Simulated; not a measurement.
# Al2LuGe2, a composed functional: a self-consistent calculation at fixed positions

Program: an electronic-structure code (development build), plane waves with its own PAW datasets. The cell is disordered. It was generated, and needn't be a real material.

## Input

Lengths are in Å, energies in eV and positions fractional. Keys for the starting density, mixing and convergence are left out.

```yaml
crystal:
  lattice:
    - [5.197996, 0.961003, -0.169635]
    - [0.020802, 4.749566, 0.452945]
    - [-0.148532, -0.189296, 4.499101]
  atoms:
    - { symbol: Al, position: [0.481367, 0.290378, 0.349177] }
    - { symbol: Al, position: [0.723898, 0.981713, 0.804528] }
    - { symbol: Lu, position: [0.119246, 0.864787, 0.34167] }
    - { symbol: Ge, position: [0.243175, 0.297328, 0.825307] }
    - { symbol: Ge, position: [0.809025, 0.461869, 0.03632] }
kpoints:
  mp_grid: { grid: [4, 4, 4], shift: [0.5, 0.0, 0.5] }
magnetization:
  spin_polarized: false
scf:
  occupations: { method: gaussian, width: 0.064 }
  lower_state_search: "off"
hamiltonian:
  pseudopotentials: { kind: paw }
  xc: { exchange: { b88: 0.77, slater: 0.23 }, correlation: pbesol }
basis:
  ecutwfc: 420
```

## Result

- Free energy: -24328.6474 eV per cell, -4865.7295 eV per atom (its zero depends on the PAW datasets)
- Energy extrapolated to zero smearing: -24328.6435 eV per cell
- Valence electrons: 59
- k-points at the start of the run: 32
- Spin: not polarised

Electrons near each atom are the smooth valence density's integral over a sphere (radii in Å: Al 1.40, Lu 1.40, Ge 1.40). The spheres may overlap, only waves up to 11 Å⁻¹ are summed, and the values aren't ionic charges.

| Atom | Electrons |
|---|---|
| Al 1 | 2.22 |
| Al 2 | 2.09 |
| Lu 3 | 22.80 |
| Ge 4 | 12.99 |
| Ge 5 | 13.00 |

Long-wave Fourier components of the smooth valence density, as its integral over the cell times exp(-iG·r), in electrons:

| h k l | d, Å | Re | Im |
|---|---|---|---|
| 1 0 0 | 5.182 | 18.6 | -13.9 |
| 0 1 0 | 4.681 | -0.01 | 0.25 |
| 0 0 1 | 4.484 | 5.01 | -9.34 |
| 1 1 0 | 3.849 | 7.11 | -4.04 |
| 1 0 -1 | 3.540 | -3.11 | 23.3 |
| 0 1 1 | 3.352 | 1.69 | -23.4 |
| 1 0 1 | 3.259 | -2.76 | 0.47 |
| 1 -1 0 | 3.190 | 3.47 | -22.5 |
| 0 1 -1 | 3.134 | -35.2 | -3.95 |
| 1 1 -1 | 2.930 | -11.7 | 13.0 |
| 1 1 1 | 2.911 | -17.5 | -31.2 |
| 1 -1 -1 | 2.727 | 17.4 | -6.03 |
| 2 0 0 | 2.591 | -14.2 | -10.3 |
| 1 -1 1 | 2.488 | -17.9 | 11.4 |

This state isn't known to be the ground state.
